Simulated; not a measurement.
# Y2C2I2, BLYP: a self-consistent calculation at fixed positions

Program: an electronic-structure code (development build), plane waves with its own PAW datasets. The cell is strained, with displaced atoms. It was generated, and needn't be a real material.

## Input

Lengths are in Å, energies in eV and positions fractional. Keys for the starting density, mixing and convergence are left out.

```yaml
crystal:
  lattice:
    - [0.014213, 3.828558, -0.039994]
    - [3.593844, -1.901092, 0.032305]
    - [0.507717, 0.109556, -10.483101]
  atoms:
    - { symbol: "Y", position: [0.165383, 0.302354, 0.851245] }
    - { symbol: "Y", position: [0.845731, 0.693594, 0.138379] }
    - { symbol: C, position: [0.411111, 0.83649, 0.968468] }
    - { symbol: C, position: [0.586919, 0.156358, 0.023667] }
    - { symbol: I, position: [0.154288, 0.33143, 0.334564] }
    - { symbol: I, position: [0.821477, 0.659892, 0.66642] }
kpoints:
  mp_grid: { grid: [5, 5, 2], shift: [0.0, 0.5, 0.5] }
magnetization:
  spin_polarized: false
scf:
  occupations: { method: fermi_dirac }
  lower_state_search: "off"
hamiltonian:
  pseudopotentials: { kind: paw }
  xc: blyp
basis:
  ecutwfc: 420
```

## Result

- Free energy: -23292.5189 eV per cell, -3882.0865 eV per atom (its zero depends on the PAW datasets)
- Energy extrapolated to zero smearing: -23292.4872 eV per cell
- Valence electrons: 64
- k-points at the start of the run: 25
- Spin: not polarised

Electrons near each atom are the smooth valence density's integral over a sphere (radii in Å: Y 1.40, C 1.06, I 1.40). The spheres may overlap, only waves up to 11 Å⁻¹ are summed, and the values aren't ionic charges.

| Atom | Electrons |
|---|---|
| Y 1 | 8.97 |
| Y 2 | 8.93 |
| C 3 | 4.25 |
| C 4 | 4.24 |
| I 5 | 15.20 |
| I 6 | 15.24 |

Long-wave Fourier components of the smooth valence density, as its integral over the cell times exp(-iG·r), in electrons:

| h k l | d, Å | Re | Im |
|---|---|---|---|
| 0 0 1 | 10.483 | 3.86 | 0.64 |
| 0 0 2 | 5.242 | -11.1 | 0.19 |
| 0 1 0 | 3.597 | -13.4 | -0.32 |
| 0 0 3 | 3.494 | 16.6 | -0.95 |
| 0 1 1 | 3.450 | -2.73 | 0.10 |
| 1 0 0 | 3.388 | 13.0 | 0.60 |
| 1 -1 0 | 3.370 | 13.3 | 0.26 |
| 0 1 -1 | 3.357 | 14.5 | 0.89 |
| 1 0 1 | 3.262 | -14.1 | -1.74 |
| 1 -1 -1 | 3.211 | -14.3 | -1.86 |
| 1 -1 1 | 3.206 | 3.29 | 0.52 |
| 1 0 -1 | 3.188 | 2.05 | 1.18 |
| 0 1 2 | 3.030 | 31.7 | 1.31 |
| 0 1 -2 | 2.906 | -14.5 | 0.03 |

This state isn't known to be the ground state.
